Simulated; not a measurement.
# Rb3Cl6Sc, PBE: a self-consistent calculation at fixed positions

Program: an electronic-structure code (development build), plane waves with its own PAW datasets. The cell is a known structure type with other elements put in, at an estimated volume. It was generated, and needn't be a real material.

## Input

Lengths are in Å, energies in eV and positions fractional. Keys for the starting density, mixing and convergence are left out.

```yaml
crystal:
  lattice:
    - [0.0, 5.431209, 5.431209]
    - [5.431209, 0.0, 5.431209]
    - [5.431209, 5.431209, 0.0]
  atoms:
    - { symbol: Rb, position: [0.25, 0.25, 0.25] }
    - { symbol: Rb, position: [0.75, 0.75, 0.75] }
    - { symbol: Rb, position: [0.5, 0.5, 0.5] }
    - { symbol: Cl, position: [0.238, 0.762, 0.762] }
    - { symbol: Cl, position: [0.762, 0.238, 0.762] }
    - { symbol: Cl, position: [0.762, 0.238, 0.238] }
    - { symbol: Cl, position: [0.238, 0.762, 0.238] }
    - { symbol: Cl, position: [0.762, 0.762, 0.238] }
    - { symbol: Cl, position: [0.238, 0.238, 0.762] }
    - { symbol: Sc, position: [0.0, 0.0, 0.0] }
kpoints:
  mp_grid: { grid: [3, 3, 3], shift: [0.0, 0.0, 0.0] }
magnetization:
  spin_polarized: false
scf:
  occupations: { method: methfessel_paxton, width: 0.1239 }
  lower_state_search: "off"
hamiltonian:
  pseudopotentials: { kind: paw }
  xc: pbe
basis:
  ecutwfc: 420
```

## Result

- Free energy: -18434.5471 eV per cell, -1843.4547 eV per atom (its zero depends on the PAW datasets)
- Energy extrapolated to zero smearing: -18434.5471 eV per cell
- Valence electrons: 80
- k-points at the start of the run: 4
- Spin: not polarised

Electrons near each atom are the smooth valence density's integral over a sphere (radii in Å: Rb 1.40, Cl 1.28, Sc 1.40). The spheres may overlap, only waves up to 11 Å⁻¹ are summed, and the values aren't ionic charges.

| Atom | Electrons |
|---|---|
| Rb 1 | 7.41 |
| Rb 2 | 7.41 |
| Rb 3 | 7.60 |
| Cl 4 | 6.23 |
| Cl 5 | 6.23 |
| Cl 6 | 6.23 |
| Cl 7 | 6.23 |
| Cl 8 | 6.23 |
| Cl 9 | 6.23 |
| Sc 10 | 9.35 |

Long-wave Fourier components of the smooth valence density, as its integral over the cell times exp(-iG·r), in electrons:

| h k l | d, Å | Re | Im |
|---|---|---|---|
| 1 1 1 | 6.271 | 4.69 | 0.00 |
| 0 0 1 | 6.271 | 4.69 | 0.00 |
| 0 1 0 | 6.271 | 4.69 | 0.00 |
| 1 0 0 | 6.271 | 4.69 | 0.00 |
| 0 1 1 | 5.431 | 13.8 | 0.00 |
| 1 0 1 | 5.431 | 13.8 | 0.00 |
| 1 1 0 | 5.431 | 13.8 | 0.00 |
| 1 2 1 | 3.840 | 14.3 | 0.00 |
| 2 1 1 | 3.840 | 14.3 | 0.00 |
| 0 1 -1 | 3.840 | 14.3 | 0.00 |
| 1 0 -1 | 3.840 | 14.3 | 0.00 |
| 1 1 2 | 3.840 | 14.3 | 0.00 |
| 1 -1 0 | 3.840 | 14.3 | 0.00 |
| 0 2 1 | 3.275 | 1.35 | 0.00 |

This state isn't known to be the ground state.
